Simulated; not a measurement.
# Fe2O2Cl2, a composed functional +U: a self-consistent calculation at fixed positions

Program: an electronic-structure code (development build), plane waves with its own PAW datasets. The cell is a slab in vacuum. It was generated, and needn't be a real material.

## Input

Lengths are in Å, energies in eV and positions fractional. Keys for the starting density, mixing and convergence are left out.

```yaml
crystal:
  lattice:
    - [3.370821, 0.0, 0.0]
    - [-0.034274, 3.797808, 0.0]
    - [0.0, 0.0, 21.76316329]
  atoms:
    - { symbol: Fe, position: [0.668338, 0.995299, 0.52698298], spin: 4.0 }
    - { symbol: Fe, position: [0.075198, 0.5194, 0.46381461], spin: -4.0 }
    - { symbol: O, position: [0.12814, 0.006135, 0.46919653] }
    - { symbol: O, position: [0.663285, 0.521835, 0.52532285] }
    - { symbol: Cl, position: [0.153081, 0.019221, 0.60943178] }
    - { symbol: Cl, position: [0.564004, 0.502047, 0.39056822] }
kpoints:
  mp_grid: { grid: [5, 5, 1], shift: [0.0, 0.5, 0.0] }
magnetization:
  spin_polarized: true
scf:
  occupations: { method: fermi_dirac }
hamiltonian:
  pseudopotentials: { kind: paw }
  xc: { exchange: b88, correlation: pbe }
  hubbard:
    projectors: all-electron-ortho-atomic
    sites: [{ species: Fe, l: d, u: 3.99, j: 0.68 }]
efield:
  axis: 3
  dipole_correction: true
basis:
  ecutwfc: 420
```

## Result

- Free energy: -12276.2318 eV per cell, -2046.0386 eV per atom (its zero depends on the PAW datasets)
- Energy extrapolated to zero smearing: -12276.2104 eV per cell
- Valence electrons: 58
- k-points at the start of the run: 13
- Spin: collinear
- Total spin moment of the cell: about 1.7 μB

Electrons near each atom are the smooth valence density's integral over a sphere (radii in Å: Fe 1.40, O 0.95, Cl 1.28). The spheres may overlap, only waves up to 11 Å⁻¹ are summed, and the values aren't ionic charges. The spin moments are the program's own, from other spheres that don't overlap.

| Atom | Electrons | Spin moment, μB |
|---|---|---|
| Fe 1 | 15.90 | 3.52 |
| Fe 2 | 16.16 | -2.67 |
| O 3 | 5.74 | 0.12 |
| O 4 | 5.75 | 0.24 |
| Cl 5 | 6.18 | 0.23 |
| Cl 6 | 6.25 | 0.02 |

Long-wave Fourier components of the smooth valence density, as the integral over the cell of the density times exp(-iG·r), in electrons:

| h k l | d, Å | Re | Im |
|---|---|---|---|
| 0 0 1 | 21.763 | -53.5 | -1.09 |
| 0 0 2 | 10.882 | 41.9 | 2.02 |
| 0 0 3 | 7.254 | -28.3 | -2.64 |
| 0 0 4 | 5.441 | 17.3 | 2.88 |
| 0 0 5 | 4.353 | -11.1 | -2.70 |
| 0 1 0 | 3.798 | -0.07 | 1.94 |
| 0 1 1 | 3.741 | 0.46 | 6.76 |
| 0 1 -1 | 3.741 | -0.57 | -10.7 |
| 0 0 6 | 3.627 | 8.77 | 2.14 |
| 0 1 2 | 3.586 | -0.42 | -12.3 |
| 0 1 -2 | 3.586 | 1.21 | 16.4 |
| 1 0 0 | 3.371 | 4.24 | 3.78 |
| 0 1 3 | 3.365 | -0.08 | 13.5 |
| 0 1 -3 | 3.365 | -1.72 | -17.6 |

This state isn't known to be the ground state.
